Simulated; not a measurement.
# Cu2O6V2, PBE +U: a self-consistent calculation at fixed positions

Program: an electronic-structure code (development build), plane waves with its own PAW datasets. The cell is strained, with displaced atoms. It was generated, and needn't be a real material.

## Input

Lengths are in Å, energies in eV and positions fractional. Keys for the starting density, mixing and convergence are left out.

```yaml
crystal:
  lattice:
    - [2.48912, 4.511241, 0.098075]
    - [-2.428956, 4.476505, 0.110415]
    - [-0.031721, -2.882117, 4.470712]
  atoms:
    - { symbol: Cu, position: [0.150867, 0.13728, 0.402452] }
    - { symbol: Cu, position: [0.848174, 0.856167, 0.599453] }
    - { symbol: O, position: [0.437602, 0.71196, 0.234111] }
    - { symbol: O, position: [0.060795, 0.432037, 0.222361] }
    - { symbol: O, position: [0.749761, 0.044642, 0.269706] }
    - { symbol: O, position: [0.538187, 0.290241, 0.768425] }
    - { symbol: O, position: [0.985566, 0.533351, 0.802451] }
    - { symbol: O, position: [0.310695, 0.978606, 0.777854] }
    - { symbol: V, position: [0.36118, 0.340661, 0.012644] }
    - { symbol: V, position: [0.646401, 0.612888, 0.944882] }
kpoints:
  mp_grid: { grid: [4, 5, 4], shift: [0.5, 0.0, 0.0] }
magnetization:
  spin_polarized: true
scf:
  occupations: { method: fermi_dirac }
hamiltonian:
  pseudopotentials: { kind: paw }
  xc: pbe
  hubbard:
    projectors: atomic
    sites:
      - { species: Cu, l: d, u_eff: 6.47 }
      - { species: V, l: d, u_eff: 1.09 }
    double_counting: amf
basis:
  ecutwfc: 420
```

## Result

- Free energy: -22480.0544 eV per cell, -2248.0054 eV per atom (its zero depends on the PAW datasets)
- Energy extrapolated to zero smearing: -22480.0015 eV per cell
- Valence electrons: 100
- k-points at the start of the run: 40
- Spin: collinear
- Total spin moment of the cell: about 0.0 μB

Electrons near each atom are the smooth valence density's integral over a sphere (radii in Å: Cu 1.40, O 0.95, V 1.40). The spheres may overlap, only waves up to 11 Å⁻¹ are summed, and the values aren't ionic charges. The spin moments are the program's own, from other spheres that don't overlap.

| Atom | Electrons | Spin moment, μB |
|---|---|---|
| Cu 1 | 18.87 | -0.76 |
| Cu 2 | 18.45 | -0.65 |
| O 3 | 5.75 | -0.03 |
| O 4 | 5.72 | -0.07 |
| O 5 | 5.64 | -0.07 |
| O 6 | 5.91 | -0.03 |
| O 7 | 5.83 | -0.05 |
| O 8 | 5.76 | -0.05 |
| V 9 | 14.47 | 0.40 |
| V 10 | 13.37 | 0.83 |

Long-wave Fourier components of the smooth valence density, as its integral over the cell times exp(-iG·r), in electrons:

| h k l | d, Å | Re | Im |
|---|---|---|---|
| 0 0 1 | 4.536 | -2.97 | 2.41 |
| 1 1 -1 | 4.204 | 14.5 | 2.60 |
| 1 0 0 | 4.156 | 4.64 | -1.44 |
| 0 1 0 | 4.123 | 5.51 | -3.19 |
| 1 1 0 | 3.833 | -16.1 | 0.07 |
| 1 0 -1 | 3.628 | -11.2 | 1.50 |
| 0 1 -1 | 3.583 | -17.7 | 0.12 |
| 0 1 1 | 2.702 | -36.3 | -3.64 |
| 1 0 1 | 2.701 | -33.2 | -4.22 |
| 1 1 -2 | 2.651 | -31.4 | 0.89 |
| 2 1 -1 | 2.573 | 32.1 | -0.53 |
| 1 2 -1 | 2.541 | 25.8 | 4.05 |
| 1 -1 0 | 2.459 | 30.0 | -0.90 |
| 1 1 1 | 2.379 | -9.87 | -3.26 |

This state isn't known to be the ground state.
